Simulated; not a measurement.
# S8Al4Cu4Se, a composed functional: a self-consistent calculation at fixed positions

Program: an electronic-structure code (development build), plane waves with its own PAW datasets. The cell is a crystal's, with a point defect. It was generated, and needn't be a real material.

## Input

Lengths are in Å, energies in eV and positions fractional. Keys for the starting density, mixing and convergence are left out.

```yaml
crystal:
  lattice:
    - [-2.645281, 2.691619, 5.213688]
    - [5.085722, -0.002316, -0.103245]
    - [2.640649, 8.446212, -5.405362]
  atoms:
    - { symbol: S, position: [0.324919, 0.393624, 0.063215] }
    - { symbol: S, position: [0.8073, 0.375236, 0.567668] }
    - { symbol: S, position: [0.166506, 0.116001, 0.430669] }
    - { symbol: S, position: [0.694975, 0.144546, 0.923912] }
    - { symbol: S, position: [0.05829, 0.853568, 0.819196] }
    - { symbol: S, position: [0.569118, 0.855015, 0.314841] }
    - { symbol: S, position: [0.437587, 0.615916, 0.698782] }
    - { symbol: S, position: [0.939101, 0.632164, 0.194679] }
    - { symbol: Al, position: [0.243069, 0.490314, 0.251196] }
    - { symbol: Al, position: [0.753112, 0.510977, 0.75511] }
    - { symbol: Al, position: [0.383248, 0.741705, 0.879435] }
    - { symbol: Al, position: [0.883243, 0.757807, 0.381995] }
    - { symbol: Cu, position: [0.000999, 0.01463, 0.995688] }
    - { symbol: Cu, position: [0.504597, 0.989807, 0.503138] }
    - { symbol: Cu, position: [0.115787, 0.246444, 0.627445] }
    - { symbol: Cu, position: [0.626431, 0.239187, 0.127935] }
    - { symbol: Se, position: [0.8083, 0.108636, 0.748063] }
kpoints:
  mp_grid: { grid: [3, 4, 2], shift: [0.5, 0.0, 0.0] }
magnetization:
  spin_polarized: false
scf:
  occupations: { method: fermi_dirac }
  lower_state_search: "off"
hamiltonian:
  pseudopotentials: { kind: paw }
  xc: { exchange: { slater: 0.11, pbe: 0.89 }, correlation: pbesol }
total_charge: -1
basis:
  ecutwfc: 420
```

## Result

- Free energy: -41268.2518 eV per cell, -2427.5442 eV per atom (its zero depends on the PAW datasets)
- Energy extrapolated to zero smearing: -41268.1824 eV per cell
- Valence electrons: 153
- k-points at the start of the run: 14
- Spin: not polarised

Electrons near each atom are the smooth valence density's integral over a sphere (radii in Å: S 1.32, Al 1.40, Cu 1.40, Se 1.40). The spheres may overlap, only waves up to 11 Å⁻¹ are summed, and the values aren't ionic charges.

| Atom | Electrons |
|---|---|
| S 1 | 5.59 |
| S 2 | 6.04 |
| S 3 | 5.66 |
| S 4 | 5.89 |
| S 5 | 5.73 |
| S 6 | 5.58 |
| S 7 | 5.63 |
| S 8 | 5.54 |
| Al 9 | 2.50 |
| Al 10 | 3.12 |
| Al 11 | 2.63 |
| Al 12 | 2.81 |
| Cu 13 | 18.81 |
| Cu 14 | 18.69 |
| Cu 15 | 18.95 |
| Cu 16 | 18.73 |
| Se 17 | 16.28 |

Long-wave Fourier components of the smooth valence density, as its integral over the cell times exp(-iG·r), in electrons:

| h k l | d, Å | Re | Im |
|---|---|---|---|
| 0 0 1 | 9.964 | 0.05 | 16.5 |
| 1 0 0 | 5.798 | 6.49 | 15.4 |
| 1 0 -1 | 5.205 | 12.7 | -7.22 |
| 0 0 2 | 4.982 | 14.9 | -29.2 |
| 1 0 1 | 4.838 | 16.6 | 34.1 |
| 1 -1 -1 | 4.641 | 42.6 | -25.7 |
| 1 -1 0 | 4.537 | -4.77 | 16.9 |
| 0 1 0 | 4.497 | 40.8 | -38.5 |
| 0 1 1 | 4.463 | 8.48 | 7.54 |
| 1 0 -2 | 3.946 | -5.05 | -13.1 |
| 1 -1 -2 | 3.939 | 2.64 | -12.2 |
| 0 1 -1 | 3.812 | -8.87 | -11.5 |
| 1 -1 1 | 3.757 | -11.9 | -4.19 |
| 0 1 2 | 3.750 | -9.79 | 7.04 |

This state isn't known to be the ground state.
